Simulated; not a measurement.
# Hg2In4S8, r2SCAN: a self-consistent calculation at fixed positions

Program: an electronic-structure code (development build), plane waves with its own PAW datasets. The cell matches entry 9012324 of the Crystallography Open Database, at 1.016 times its volume per atom.

## Input

Lengths are in Å, energies in eV and positions fractional. Keys for the starting density, mixing and convergence are left out.

```yaml
crystal:
  lattice:
    - [0.0, 5.434151, 5.434151]
    - [5.434151, 0.0, 5.434151]
    - [5.434151, 5.434151, 0.0]
  atoms:
    - { symbol: Hg, position: [0.0, 0.0, 0.0] }
    - { symbol: Hg, position: [0.25, 0.25, 0.25] }
    - { symbol: In, position: [0.625, 0.625, 0.625] }
    - { symbol: In, position: [0.125, 0.625, 0.625] }
    - { symbol: In, position: [0.625, 0.625, 0.125] }
    - { symbol: In, position: [0.625, 0.125, 0.625] }
    - { symbol: S, position: [0.388, 0.388, 0.388] }
    - { symbol: S, position: [0.414, 0.862, 0.862] }
    - { symbol: S, position: [0.388, 0.388, 0.836] }
    - { symbol: S, position: [0.862, 0.414, 0.862] }
    - { symbol: S, position: [0.836, 0.388, 0.388] }
    - { symbol: S, position: [0.862, 0.862, 0.862] }
    - { symbol: S, position: [0.388, 0.836, 0.388] }
    - { symbol: S, position: [0.862, 0.862, 0.414] }
kpoints:
  mp_grid: { grid: [3, 3, 3], shift: [0.0, 0.0, 0.0] }
magnetization:
  spin_polarized: false
scf:
  occupations: { method: fermi_dirac }
  lower_state_search: "off"
hamiltonian:
  pseudopotentials: { kind: paw }
  xc: r2scan
basis:
  ecutwfc: 500
```

## Result

- Free energy: -57358.1710 eV per cell, -4097.0122 eV per atom (its zero depends on the PAW datasets)
- Energy extrapolated to zero smearing: -57358.1698 eV per cell
- Valence electrons: 140
- k-points at the start of the run: 4
- Spin: not polarised

Electrons near each atom are the smooth valence density's integral over a sphere (radii in Å: Hg 1.40, In 1.40, S 1.32). The spheres may overlap, only waves up to 11 Å⁻¹ are summed, and the values aren't ionic charges.

| Atom | Electrons |
|---|---|
| Hg 1 | 18.51 |
| Hg 2 | 18.51 |
| In 3 | 11.45 |
| In 4 | 11.45 |
| In 5 | 11.45 |
| In 6 | 11.45 |
| S 7 | 5.40 |
| S 8 | 5.40 |
| S 9 | 5.40 |
| S 10 | 5.40 |
| S 11 | 5.40 |
| S 12 | 5.40 |
| S 13 | 5.40 |
| S 14 | 5.40 |

Long-wave Fourier components of the smooth valence density, as its integral over the cell times exp(-iG·r), in electrons:

| h k l | d, Å | Re | Im |
|---|---|---|---|
| 0 0 1 | 6.275 | -1.48 | 1.48 |
| 0 1 0 | 6.275 | -1.48 | 1.48 |
| 1 0 0 | 6.275 | -1.48 | 1.48 |
| 1 1 1 | 6.275 | -1.48 | -1.48 |
| 0 1 -1 | 3.842 | 30.2 | 0.00 |
| 1 0 -1 | 3.842 | 30.2 | 0.00 |
| 1 1 2 | 3.842 | 30.2 | 0.00 |
| 1 2 1 | 3.842 | 30.2 | 0.00 |
| 1 -1 0 | 3.842 | 30.2 | 0.00 |
| 2 1 1 | 3.842 | 30.2 | 0.00 |
| 0 1 2 | 3.277 | 24.0 | 24.0 |
| 0 2 1 | 3.277 | 24.0 | 24.0 |
| 1 0 2 | 3.277 | 24.0 | 24.0 |
| 1 2 2 | 3.277 | 24.0 | -24.0 |

This state isn't known to be the ground state.
